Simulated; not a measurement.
# Ce6Ga2Br6, a composed functional: a self-consistent calculation at fixed positions

Program: an electronic-structure code (development build), plane waves with its own PAW datasets. The cell is a slab in vacuum. It was generated, and needn't be a real material.

## Input

Lengths are in Å, energies in eV and positions fractional. Keys for the starting density, mixing and convergence are left out.

```yaml
crystal:
  lattice:
    - [5.939852, 0.0, 0.0]
    - [0.025327, 5.998632, 0.0]
    - [0.0, 0.0, 26.13202709]
  atoms:
    - { symbol: Ce, position: [0.557546, 0.468398, 0.43265104] }
    - { symbol: Ce, position: [0.50463, 0.465938, 0.66927783] }
    - { symbol: Ce, position: [0.996677, 0.505837, 0.34143928] }
    - { symbol: Ce, position: [0.966277, 0.510692, 0.55479025] }
    - { symbol: Ce, position: [0.478395, 0.977472, 0.33402832] }
    - { symbol: Ce, position: [0.514284, 0.004986, 0.55607741] }
    - { symbol: Ga, position: [0.507861, 0.550157, 0.3366267] }
    - { symbol: Ga, position: [0.490632, 0.475389, 0.55572888] }
    - { symbol: Br, position: [0.479322, 0.012514, 0.44849628] }
    - { symbol: Br, position: [0.507786, 0.971568, 0.66813418] }
    - { symbol: Br, position: [0.972952, 0.5048, 0.4476361] }
    - { symbol: Br, position: [0.973677, 0.47934, 0.67472864] }
    - { symbol: Br, position: [0.995141, 0.013999, 0.32527136] }
    - { symbol: Br, position: [0.965775, 0.964603, 0.5550229] }
kpoints:
  mp_grid: { grid: [3, 3, 1], shift: [0.0, 0.5, 0.0] }
magnetization:
  spin_polarized: false
scf:
  occupations: { method: cold, width: 0.0818 }
  lower_state_search: "off"
hamiltonian:
  pseudopotentials: { kind: paw }
  xc:
    exchange: { pbe: { weight: 1.0, kappa: 1.053, mu: 0.1424 } }
    correlation: { pbe: { weight: 1.0, beta: 0.0799 } }
efield:
  axis: 3
  dipole_correction: true
  amplitude: 0.117
basis:
  ecutwfc: 420
```

## Result

- Free energy: -62876.9013 eV per cell, -4491.2072 eV per atom (its zero depends on the PAW datasets)
- Energy extrapolated to zero smearing: -62876.8596 eV per cell
- Valence electrons: 140
- k-points at the start of the run: 5
- Spin: not polarised

Electrons near each atom are the smooth valence density's integral over a sphere (radii in Å: Ce 1.40, Ga 1.40, Br 1.40). The spheres may overlap, only waves up to 11 Å⁻¹ are summed, and the values aren't ionic charges.

| Atom | Electrons |
|---|---|
| Ce 1 | 9.55 |
| Ce 2 | 9.34 |
| Ce 3 | 9.38 |
| Ce 4 | 9.39 |
| Ce 5 | 9.41 |
| Ce 6 | 9.40 |
| Ga 7 | 12.35 |
| Ga 8 | 12.14 |
| Br 9 | 6.18 |
| Br 10 | 6.14 |
| Br 11 | 6.33 |
| Br 12 | 6.13 |
| Br 13 | 6.15 |
| Br 14 | 6.22 |

Long-wave Fourier components of the smooth valence density, as its integral over the cell times exp(-iG·r), in electrons:

| h k l | d, Å | Re | Im |
|---|---|---|---|
| 0 0 1 | 26.132 | -99.4 | -9.33 |
| 0 0 2 | 13.066 | 17.1 | 5.69 |
| 0 0 3 | 8.711 | 32.6 | 10.8 |
| 0 0 4 | 6.533 | -20.7 | -27.2 |
| 0 1 0 | 5.999 | -30.1 | 0.87 |
| 1 0 0 | 5.940 | -30.5 | 8.01 |
| 0 1 1 | 5.847 | 26.7 | -1.00 |
| 0 1 -1 | 5.847 | 17.0 | 1.84 |
| 1 0 1 | 5.792 | 20.5 | -7.87 |
| 1 0 -1 | 5.792 | 23.0 | -5.66 |
| 0 1 2 | 5.452 | -8.62 | -4.38 |
| 0 1 -2 | 5.452 | -0.14 | -1.43 |
| 1 0 2 | 5.407 | -2.41 | 4.30 |
| 1 0 -2 | 5.407 | -4.24 | 3.58 |

This state isn't known to be the ground state.
